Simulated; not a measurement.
# Au2InNd, PBE with spin-orbit coupling: a self-consistent calculation at fixed positions

Program: an electronic-structure code (development build), plane waves with its own PAW datasets. The cell is strained, with displaced atoms. It was generated, and needn't be a real material.

## Input

Lengths are in Å, energies in eV and positions fractional. Keys for the starting density, mixing and convergence are left out.

```yaml
crystal:
  lattice:
    - [-0.017277, 3.535451, 3.543345]
    - [3.546714, -0.004764, 3.530832]
    - [3.570637, 3.546862, -0.028688]
  atoms:
    - { symbol: Au, position: [0.221689, 0.258967, 0.279076] }
    - { symbol: Au, position: [0.742104, 0.759663, 0.728615] }
    - { symbol: In, position: [0.010264, 0.996084, 0.004363] }
    - { symbol: Nd, position: [0.517704, 0.500648, 0.492385], spin: 3, spin_axis: [0.70945, 0.70473, -0.0057] }
kpoints:
  mp_grid: { grid: [5, 5, 4], shift: [0.5, 0.0, 0.5] }
magnetization:
  noncollinear: true
  spin_orbit: true
scf:
  occupations: { method: fermi_dirac, width: 0.0153 }
hamiltonian:
  pseudopotentials: { kind: paw_fr }
  xc: pbe
basis:
  ecutwfc: 420
```

## Result

- Free energy: -39314.0887 eV per cell, -9828.5222 eV per atom (its zero depends on the PAW datasets)
- Energy extrapolated to zero smearing: -39314.0875 eV per cell
- Valence electrons: 65
- k-points at the start of the run: 100
- Spin: spinor wavefunctions
- Total spin moment of the cell: about (-1.1, -0.4, -3.0) μB

Electrons near each atom are the smooth valence density's integral over a sphere (radii in Å: Au 1.40, In 1.40, Nd 1.40). The spheres may overlap, only waves up to 11 Å⁻¹ are summed, and the values aren't ionic charges. The spin moments are the program's own, under a smooth weight round each atom that overlaps its neighbours', so an atom can show some of a neighbour's spin and they needn't add up to the total.

| Atom | Electrons | Spin moment (x, y, z), μB |
|---|---|---|
| Au 1 | 17.86 | 0.00, 0.00, -0.01 |
| Au 2 | 17.85 | 0.00, 0.00, -0.01 |
| In 3 | 11.41 | 0.00, 0.00, 0.00 |
| Nd 4 | 11.57 | -1.00, -0.38, -2.69 |

Long-wave Fourier components of the smooth valence density, as the integral over the cell of the density times exp(-iG·r), in electrons:

| h k l | d, Å | Re | Im |
|---|---|---|---|
| 0 0 1 | 4.128 | -4.13 | -0.58 |
| 1 0 0 | 4.111 | 2.35 | 0.61 |
| 0 1 0 | 4.092 | 0.53 | 0.26 |
| 1 1 1 | 4.084 | 3.14 | 0.06 |
| 0 1 1 | 3.567 | -9.80 | 2.52 |
| 1 1 0 | 3.551 | -10.2 | -2.74 |
| 1 0 1 | 3.543 | -10.0 | -3.68 |
| 1 0 -1 | 2.531 | 30.4 | 1.60 |
| 1 1 2 | 2.516 | 30.3 | -0.56 |
| 0 1 -1 | 2.514 | 30.6 | -0.60 |
| 1 -1 0 | 2.512 | 30.4 | 2.25 |
| 2 1 1 | 2.503 | 30.3 | 1.10 |
| 1 2 1 | 2.502 | 30.6 | -1.15 |
| 0 1 2 | 2.158 | 6.33 | -1.04 |

This state isn't known to be the ground state. An open f shell has many self-consistent states, and a run often ends in a higher one.
